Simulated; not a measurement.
# SbO2Yb2, r2SCAN: a self-consistent calculation at fixed positions

Program: an electronic-structure code (development build), plane waves with its own PAW datasets. The cell is a known structure type with other elements put in, at an estimated volume. It was generated, and needn't be a real material.

## Input

Lengths are in Å, energies in eV and positions fractional. Keys for the starting density, mixing and convergence are left out.

```yaml
crystal:
  lattice:
    - [0.0, 3.808593, 0.0]
    - [3.808593, 0.0, 0.0]
    - [1.904297, 1.904297, -6.501283]
  atoms:
    - { symbol: Sb, position: [0.0, 0.0, 0.0] }
    - { symbol: O, position: [0.25, 0.75, 0.5] }
    - { symbol: O, position: [0.75, 0.25, 0.5] }
    - { symbol: Yb, position: [0.344, 0.344, 0.312] }
    - { symbol: Yb, position: [0.656, 0.656, 0.688] }
kpoints:
  mp_grid: { grid: [5, 5, 3], shift: [0.0, 0.0, 0.5] }
magnetization:
  spin_polarized: false
scf:
  occupations: { method: methfessel_paxton, width: 0.2868 }
  lower_state_search: standard
hamiltonian:
  pseudopotentials: { kind: paw }
  xc: r2scan
basis:
  ecutwfc: 500
```

## Result

- Free energy: -35254.6193 eV per cell, -7050.9239 eV per atom (its zero depends on the PAW datasets)
- Energy extrapolated to zero smearing: -35254.6548 eV per cell
- Valence electrons: 75
- k-points at the start of the run: 24
- Spin: not polarised

Electrons near each atom are the smooth valence density's integral over a sphere (radii in Å: Sb 1.40, O 0.95, Yb 1.40). The spheres may overlap, only waves up to 11 Å⁻¹ are summed, and the values aren't ionic charges.

| Atom | Electrons |
|---|---|
| Sb 1 | 13.08 |
| O 2 | 5.72 |
| O 3 | 5.72 |
| Yb 4 | 22.09 |
| Yb 5 | 22.09 |

Long-wave Fourier components of the smooth valence density, as its integral over the cell times exp(-iG·r), in electrons:

| h k l | d, Å | Re | Im |
|---|---|---|---|
| 0 0 1 | 6.501 | -14.8 | 0.00 |
| 0 1 0 | 3.655 | -9.89 | 0.00 |
| 1 0 0 | 3.655 | -9.89 | 0.00 |
| 0 1 1 | 3.655 | -9.89 | 0.00 |
| 1 0 1 | 3.655 | -9.89 | 0.00 |
| 0 0 2 | 3.251 | -5.39 | 0.00 |
| 0 1 2 | 2.861 | 39.7 | 0.00 |
| 0 1 -1 | 2.861 | 39.7 | 0.00 |
| 1 0 2 | 2.861 | 39.7 | 0.00 |
| 1 0 -1 | 2.861 | 39.7 | 0.00 |
| 1 1 1 | 2.693 | 30.2 | 0.00 |
| 1 -1 0 | 2.693 | 30.2 | 0.00 |
| 1 1 0 | 2.488 | 4.34 | 0.00 |
| 1 1 2 | 2.488 | 4.34 | 0.00 |

This state isn't known to be the ground state.
